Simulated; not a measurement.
# N2H12Ga2, a composed functional: a self-consistent calculation at fixed positions

Program: an electronic-structure code (development build), plane waves with its own PAW datasets. The cell is a known structure type with other elements put in, then strained and with its atoms displaced. It was generated, and needn't be a real material.

## Input

Lengths are in Å, energies in eV and positions fractional. Keys for the starting density, mixing and convergence are left out.

```yaml
crystal:
  lattice:
    - [5.588835, 0.023815, -0.035916]
    - [0.021573, 5.060321, -0.011653]
    - [-0.033193, -0.01189, 5.157623]
  atoms:
    - { symbol: "N", position: [0.004144, 0.240419, 0.313178] }
    - { symbol: "N", position: [0.503055, 0.761764, 0.807104] }
    - { symbol: H, position: [0.997343, 0.460944, 0.345687] }
    - { symbol: H, position: [0.498298, 0.544588, 0.842891] }
    - { symbol: H, position: [0.143987, 0.146824, 0.396117] }
    - { symbol: H, position: [0.357877, 0.861545, 0.892866] }
    - { symbol: H, position: [0.860615, 0.144466, 0.390192] }
    - { symbol: H, position: [0.637569, 0.852593, 0.89294] }
    - { symbol: Ga, position: [0.999931, 0.18791, 0.003894] }
    - { symbol: Ga, position: [0.505477, 0.817238, 0.491118] }
    - { symbol: H, position: [0.002223, 0.955284, 0.94209] }
    - { symbol: H, position: [0.489536, 0.040431, 0.442094] }
    - { symbol: H, position: [0.186995, 0.269449, 0.89901] }
    - { symbol: H, position: [0.313494, 0.73198, 0.400252] }
    - { symbol: H, position: [0.806436, 0.268586, 0.896187] }
    - { symbol: H, position: [0.681876, 0.725005, 0.405438] }
kpoints:
  mp_grid: { grid: [3, 4, 4], shift: [0.5, 0.5, 0.0] }
magnetization:
  spin_polarized: false
scf:
  occupations: { method: fermi_dirac, width: 0.0261 }
  lower_state_search: "off"
hamiltonian:
  pseudopotentials: { kind: paw }
  xc:
    exchange: { pbe: { weight: 1.0, kappa: 0.732, mu: 0.2536 } }
    correlation: pbe
basis:
  ecutwfc: 420
```

## Result

- Free energy: -8545.4403 eV per cell, -534.0900 eV per atom (its zero depends on the PAW datasets)
- Energy extrapolated to zero smearing: -8545.4403 eV per cell
- Valence electrons: 48
- k-points at the start of the run: 24
- Spin: not polarised

Electrons near each atom are the smooth valence density's integral over a sphere (radii in Å: N 1.02, H 0.66, Ga 1.40). The spheres may overlap, only waves up to 11 Å⁻¹ are summed, and the values aren't ionic charges.

| Atom | Electrons |
|---|---|
| N 1 | 5.71 |
| N 2 | 5.67 |
| H 3 | 0.76 |
| H 4 | 0.78 |
| H 5 | 0.98 |
| H 6 | 0.89 |
| H 7 | 0.94 |
| H 8 | 1.02 |
| Ga 9 | 14.61 |
| Ga 10 | 14.66 |
| H 11 | 0.95 |
| H 12 | 1.02 |
| H 13 | 0.91 |
| H 14 | 0.92 |
| H 15 | 0.89 |
| H 16 | 1.00 |

Long-wave Fourier components of the smooth valence density, as its integral over the cell times exp(-iG·r), in electrons:

| h k l | d, Å | Re | Im |
|---|---|---|---|
| 1 0 0 | 5.588 | -0.08 | 0.26 |
| 0 0 1 | 5.157 | -0.17 | -0.76 |
| 0 1 0 | 5.060 | 11.1 | -0.11 |
| 1 0 -1 | 3.814 | 18.3 | 7.40 |
| 1 1 0 | 3.767 | -0.84 | -28.9 |
| 1 0 1 | 3.766 | 17.9 | -7.82 |
| 1 -1 0 | 3.735 | 0.13 | 28.9 |
| 0 1 -1 | 3.620 | 6.31 | -15.7 |
| 0 1 1 | 3.604 | -6.75 | -16.2 |
| 1 1 -1 | 3.059 | 9.30 | -0.41 |
| 1 -1 -1 | 3.033 | 7.34 | -0.47 |
| 1 1 1 | 3.025 | 7.96 | 0.39 |
| 1 -1 1 | 3.018 | 8.54 | 0.23 |
| 2 0 0 | 2.794 | 24.0 | -0.88 |

This state isn't known to be the ground state.
